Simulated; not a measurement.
# Co5Dy, PBE +U: a self-consistent calculation at fixed positions

Program: an electronic-structure code (development build), plane waves with its own PAW datasets. The cell matches entry 1540135 of the Crystallography Open Database, at 1.012 times its volume per atom.

## Input

Lengths are in Å, energies in eV and positions fractional. Keys for the starting density, mixing and convergence are left out.

```yaml
crystal:
  lattice:
    - [4.93557715, 0.0, 0.0]
    - [-2.46778858, 4.27433431, 0.0]
    - [0.0, 0.0, 4.00588951]
  atoms:
    - { symbol: Co, position: [0.5, 0.0, 0.5], spin: 3.0 }
    - { symbol: Co, position: [0.5, 0.5, 0.5], spin: 3.0 }
    - { symbol: Co, position: [0.0, 0.5, 0.5], spin: 3.0 }
    - { symbol: Dy, position: [0.0, 0.0, 0.0], spin: 5.0 }
    - { symbol: Co, position: [0.3333, 0.6667, 0.0], spin: 3.0 }
    - { symbol: Co, position: [0.6666, 0.3333, 0.0], spin: 3.0 }
kpoints:
  mp_grid: { grid: [4, 4, 5], shift: [0.0, 0.0, 0.0] }
magnetization:
  spin_polarized: true
scf:
  occupations: { method: fermi_dirac }
hamiltonian:
  pseudopotentials: { kind: paw }
  xc: pbe
  hubbard:
    projectors: all-electron-ortho-atomic
    sites:
      - { species: Co, l: d, u_eff: 5.04 }
      - { species: Dy, l: f, u_eff: 7.23 }
basis:
  ecutwfc: 420
```

## Result

- Free energy: -36222.7701 eV per cell, -6037.1284 eV per atom (its zero depends on the PAW datasets)
- Energy extrapolated to zero smearing: -36222.7277 eV per cell
- Valence electrons: 105
- k-points at the start of the run: 42 (the crystal's symmetry wasn't imposed)
- Spin: collinear
- Total spin moment of the cell: about -0.1 μB

Electrons near each atom are the smooth valence density's integral over a sphere (radii in Å: Co 1.39, Dy 1.40). The spheres may overlap, only waves up to 11 Å⁻¹ are summed, and the values aren't ionic charges. The spin moments are the program's own, from other spheres that don't overlap.

| Atom | Electrons | Spin moment, μB |
|---|---|---|
| Co 1 | 16.85 | -1.80 |
| Co 2 | 16.85 | -1.80 |
| Co 3 | 16.84 | 1.79 |
| Dy 4 | 17.81 | 5.18 |
| Co 5 | 16.86 | -1.86 |
| Co 6 | 16.86 | -1.86 |

Long-wave Fourier components of the smooth valence density, as its integral over the cell times exp(-iG·r), in electrons:

| h k l | d, Å | Re | Im |
|---|---|---|---|
| 1 -1 0 | 4.274 | -13.6 | 0.00 |
| 1 0 0 | 4.274 | -13.6 | 0.00 |
| 0 1 0 | 4.274 | -13.6 | 0.00 |
| 0 0 1 | 4.006 | 0.72 | 0.00 |
| 1 -1 1 | 2.923 | 12.2 | 0.00 |
| 1 -1 -1 | 2.923 | 12.2 | 0.00 |
| 1 0 1 | 2.923 | 12.3 | 0.00 |
| 1 0 -1 | 2.923 | 12.3 | 0.00 |
| 0 1 1 | 2.923 | 12.2 | 0.00 |
| 0 1 -1 | 2.923 | 12.2 | 0.00 |
| 2 -1 0 | 2.468 | 21.8 | 0.01 |
| 1 -2 0 | 2.468 | 21.8 | 0.01 |
| 1 1 0 | 2.468 | 21.8 | 0.01 |
| 2 -2 0 | 2.137 | 29.4 | -0.01 |

A later search on this cell and these settings reached a lower state, so the state above isn't the ground state. An open f shell has many self-consistent states, and a run often ends in a higher one.
